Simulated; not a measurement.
# Fe2V4O8, LDA: a self-consistent calculation at fixed positions

Program: an electronic-structure code (development build), plane waves with its own PAW datasets. The cell is a known structure type with other elements put in, at an estimated volume. It was generated, and needn't be a real material.

## Input

Lengths are in Å, energies in eV and positions fractional. Keys for the starting density, mixing and convergence are left out.

```yaml
crystal:
  lattice:
    - [0.0, 3.93010624, 3.93010624]
    - [3.93010624, 0.0, 3.93010624]
    - [3.93010624, 3.93010624, 0.0]
  atoms:
    - { symbol: Fe, position: [0.125, 0.125, 0.125] }
    - { symbol: Fe, position: [0.875, 0.875, 0.875] }
    - { symbol: V, position: [0.5, 0.5, 0.5] }
    - { symbol: V, position: [0.0, 0.5, 0.5] }
    - { symbol: V, position: [0.5, 0.5, 0.0] }
    - { symbol: V, position: [0.5, 0.0, 0.5] }
    - { symbol: O, position: [0.2643, 0.2643, 0.2643] }
    - { symbol: O, position: [0.2929, 0.7357, 0.7357] }
    - { symbol: O, position: [0.2643, 0.2643, 0.7071] }
    - { symbol: O, position: [0.7357, 0.2929, 0.7357] }
    - { symbol: O, position: [0.7071, 0.2643, 0.2643] }
    - { symbol: O, position: [0.7357, 0.7357, 0.7357] }
    - { symbol: O, position: [0.2643, 0.7071, 0.2643] }
    - { symbol: O, position: [0.7357, 0.7357, 0.2929] }
kpoints:
  mp_grid: { grid: [4, 4, 4], shift: [0.0, 0.0, 0.0] }
magnetization:
  spin_polarized: false
scf:
  occupations: { method: fermi_dirac }
  lower_state_search: "off"
hamiltonian:
  pseudopotentials: { kind: paw }
  xc: lda
basis:
  ecutwfc: 420
```

## Result

- Free energy: -24727.0481 eV per cell, -1766.2177 eV per atom (its zero depends on the PAW datasets)
- Energy extrapolated to zero smearing: -24726.7799 eV per cell
- Valence electrons: 132
- k-points at the start of the run: 8
- Spin: not polarised

Electrons near each atom are the smooth valence density's integral over a sphere (radii in Å: Fe 1.40, V 1.40, O 0.95). The spheres may overlap, only waves up to 11 Å⁻¹ are summed, and the values aren't ionic charges.

| Atom | Electrons |
|---|---|
| Fe 1 | 16.50 |
| Fe 2 | 16.50 |
| V 3 | 14.51 |
| V 4 | 14.51 |
| V 5 | 14.51 |
| V 6 | 14.51 |
| O 7 | 5.91 |
| O 8 | 5.91 |
| O 9 | 5.91 |
| O 10 | 5.91 |
| O 11 | 5.91 |
| O 12 | 5.91 |
| O 13 | 5.91 |
| O 14 | 5.91 |

Long-wave Fourier components of the smooth valence density, as its integral over the cell times exp(-iG·r), in electrons:

| h k l | d, Å | Re | Im |
|---|---|---|---|
| 0 0 1 | 4.538 | -7.21 | 0.00 |
| 0 1 0 | 4.538 | -7.21 | 0.00 |
| 1 0 0 | 4.538 | -7.21 | 0.00 |
| 1 1 1 | 4.538 | 7.21 | 0.00 |
| 1 -1 0 | 2.779 | 22.9 | 0.00 |
| 0 1 -1 | 2.779 | 22.9 | 0.00 |
| 1 0 -1 | 2.779 | 22.9 | 0.00 |
| 1 2 1 | 2.779 | -22.9 | 0.00 |
| 2 1 1 | 2.779 | -22.9 | 0.00 |
| 1 1 2 | 2.779 | -22.9 | 0.00 |
| 1 2 0 | 2.370 | -26.2 | 0.00 |
| 1 -1 1 | 2.370 | 26.2 | 0.00 |
| 1 -1 -1 | 2.370 | 26.2 | 0.00 |
| 2 1 0 | 2.370 | -26.2 | 0.00 |

This state isn't known to be the ground state.
